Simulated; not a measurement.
# Rb2KF6Mo, r2SCAN: a self-consistent calculation at fixed positions

Program: an electronic-structure code (development build), plane waves with its own PAW datasets. The cell is a known structure type with other elements put in, at an estimated volume. It was generated, and needn't be a real material.

## Input

Lengths are in Å, energies in eV and positions fractional. Keys for the starting density, mixing and convergence are left out.

```yaml
crystal:
  lattice:
    - [0.0, 4.385088, 4.385088]
    - [4.385088, 0.0, 4.385088]
    - [4.385088, 4.385088, 0.0]
  atoms:
    - { symbol: Rb, position: [0.25, 0.25, 0.25] }
    - { symbol: Rb, position: [0.75, 0.75, 0.75] }
    - { symbol: K, position: [0.5, 0.5, 0.5] }
    - { symbol: F, position: [0.78, 0.22, 0.22] }
    - { symbol: F, position: [0.22, 0.78, 0.22] }
    - { symbol: F, position: [0.22, 0.78, 0.78] }
    - { symbol: F, position: [0.78, 0.22, 0.78] }
    - { symbol: F, position: [0.22, 0.22, 0.78] }
    - { symbol: F, position: [0.78, 0.78, 0.22] }
    - { symbol: Mo, position: [0.0, 0.0, 0.0] }
kpoints:
  mp_grid: { grid: [4, 4, 4], shift: [0.0, 0.0, 0.0] }
magnetization:
  spin_polarized: false
scf:
  occupations: { method: gaussian, width: 0.2957 }
  lower_state_search: "off"
hamiltonian:
  pseudopotentials: { kind: paw }
  xc: r2scan
basis:
  ecutwfc: 500
```

## Result

- Free energy: -17933.5642 eV per cell, -1793.3564 eV per atom (its zero depends on the PAW datasets)
- Energy extrapolated to zero smearing: -17933.3223 eV per cell
- Valence electrons: 83
- k-points at the start of the run: 8
- Spin: not polarised

Electrons near each atom are the smooth valence density's integral over a sphere (radii in Å: Rb 1.40, K 1.40, F 0.96, Mo 1.40). The spheres may overlap, only waves up to 11 Å⁻¹ are summed, and the values aren't ionic charges.

| Atom | Electrons |
|---|---|
| Rb 1 | 7.45 |
| Rb 2 | 7.45 |
| K 3 | 7.97 |
| F 4 | 6.80 |
| F 5 | 6.80 |
| F 6 | 6.80 |
| F 7 | 6.80 |
| F 8 | 6.80 |
| F 9 | 6.80 |
| Mo 10 | 13.72 |

Long-wave Fourier components of the smooth valence density, as its integral over the cell times exp(-iG·r), in electrons:

| h k l | d, Å | Re | Im |
|---|---|---|---|
| 0 0 1 | 5.064 | 11.2 | 0.00 |
| 0 1 0 | 5.064 | 11.2 | 0.00 |
| 1 0 0 | 5.064 | 11.2 | 0.00 |
| 1 1 1 | 5.064 | 11.2 | 0.00 |
| 0 1 1 | 4.385 | 18.5 | 0.00 |
| 1 0 1 | 4.385 | 18.5 | 0.00 |
| 1 1 0 | 4.385 | 18.5 | 0.00 |
| 0 1 -1 | 3.101 | 12.2 | 0.00 |
| 1 0 -1 | 3.101 | 12.2 | 0.00 |
| 1 1 2 | 3.101 | 12.2 | 0.00 |
| 1 -1 0 | 3.101 | 12.2 | 0.00 |
| 1 2 1 | 3.101 | 12.2 | 0.00 |
| 2 1 1 | 3.101 | 12.2 | 0.00 |
| 0 1 2 | 2.644 | 0.60 | 0.00 |

This state isn't known to be the ground state.
